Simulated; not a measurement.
# Br5O6K, r2SCAN: a self-consistent calculation at fixed positions

Program: an electronic-structure code (development build), plane waves with its own PAW datasets. The cell is a known structure type with other elements put in, at an estimated volume, with no exact symmetry. It was generated, and needn't be a real material.

## Input

Lengths are in Å, energies in eV and positions fractional. Keys for the starting density, mixing and convergence are left out.

```yaml
crystal:
  lattice:
    - [2.82480885, 4.90561516, 0.00090103]
    - [-2.81926444, 4.90241363, -0.00551514]
    - [0.0109415, -0.00454248, 9.63291945]
  atoms:
    - { symbol: Br, position: [0.337162, 0.332403, 0.210897] }
    - { symbol: Br, position: [0.675615, 0.689162, 0.202473] }
    - { symbol: Br, position: [0.318756, 0.35225, 0.793757] }
    - { symbol: Br, position: [0.642976, 0.712903, 0.78919] }
    - { symbol: Br, position: [0.967389, 0.019834, 0.004507] }
    - { symbol: O, position: [0.516636, 0.495641, 0.303691] }
    - { symbol: O, position: [0.517743, 0.984759, 0.308947] }
    - { symbol: O, position: [0.99612, 0.501136, 0.315015] }
    - { symbol: O, position: [0.020228, 0.496146, 0.676509] }
    - { symbol: O, position: [0.503324, 0.959763, 0.674655] }
    - { symbol: O, position: [0.466924, 0.519632, 0.68195] }
    - { symbol: K, position: [0.988385, 0.015585, 0.504043] }
kpoints:
  mp_grid: { grid: [4, 4, 2], shift: [0.5, 0.5, 0.0] }
magnetization:
  spin_polarized: false
scf:
  occupations: { method: fermi_dirac, width: 0.047 }
  lower_state_search: "off"
hamiltonian:
  pseudopotentials: { kind: paw }
  xc: r2scan
basis:
  ecutwfc: 500
```

## Result

- Free energy: -18893.9280 eV per cell, -1574.4940 eV per atom (its zero depends on the PAW datasets)
- Energy extrapolated to zero smearing: -18893.8876 eV per cell
- Valence electrons: 80
- k-points at the start of the run: 16
- Spin: not polarised

Electrons near each atom are the smooth valence density's integral over a sphere (radii in Å: Br 1.40, O 0.95, K 1.40). The spheres may overlap, only waves up to 11 Å⁻¹ are summed, and the values aren't ionic charges.

| Atom | Electrons |
|---|---|
| Br 1 | 6.42 |
| Br 2 | 6.66 |
| Br 3 | 6.40 |
| Br 4 | 6.82 |
| Br 5 | 5.97 |
| O 6 | 5.54 |
| O 7 | 5.65 |
| O 8 | 5.55 |
| O 9 | 5.53 |
| O 10 | 5.74 |
| O 11 | 5.51 |
| K 12 | 7.77 |

Long-wave Fourier components of the smooth valence density, as its integral over the cell times exp(-iG·r), in electrons:

| h k l | d, Å | Re | Im |
|---|---|---|---|
| 0 0 1 | 9.633 | -9.26 | -0.44 |
| 1 1 0 | 4.904 | -9.14 | 0.71 |
| 1 0 0 | 4.894 | -8.22 | 0.65 |
| 0 1 0 | 4.889 | -7.01 | 2.16 |
| 0 0 2 | 4.816 | -25.7 | -2.62 |
| 1 1 -1 | 4.372 | 0.34 | 0.61 |
| 1 1 1 | 4.369 | 0.43 | 1.44 |
| 1 0 1 | 4.366 | 2.87 | 0.68 |
| 0 1 -1 | 4.364 | 2.28 | -0.64 |
| 1 0 -1 | 4.361 | -3.66 | 0.73 |
| 0 1 1 | 4.356 | -1.49 | -0.24 |
| 1 1 -2 | 3.438 | 21.1 | -0.12 |
| 1 0 2 | 3.436 | 20.5 | 1.92 |
| 0 1 -2 | 3.436 | 19.4 | -2.72 |

This state isn't known to be the ground state.
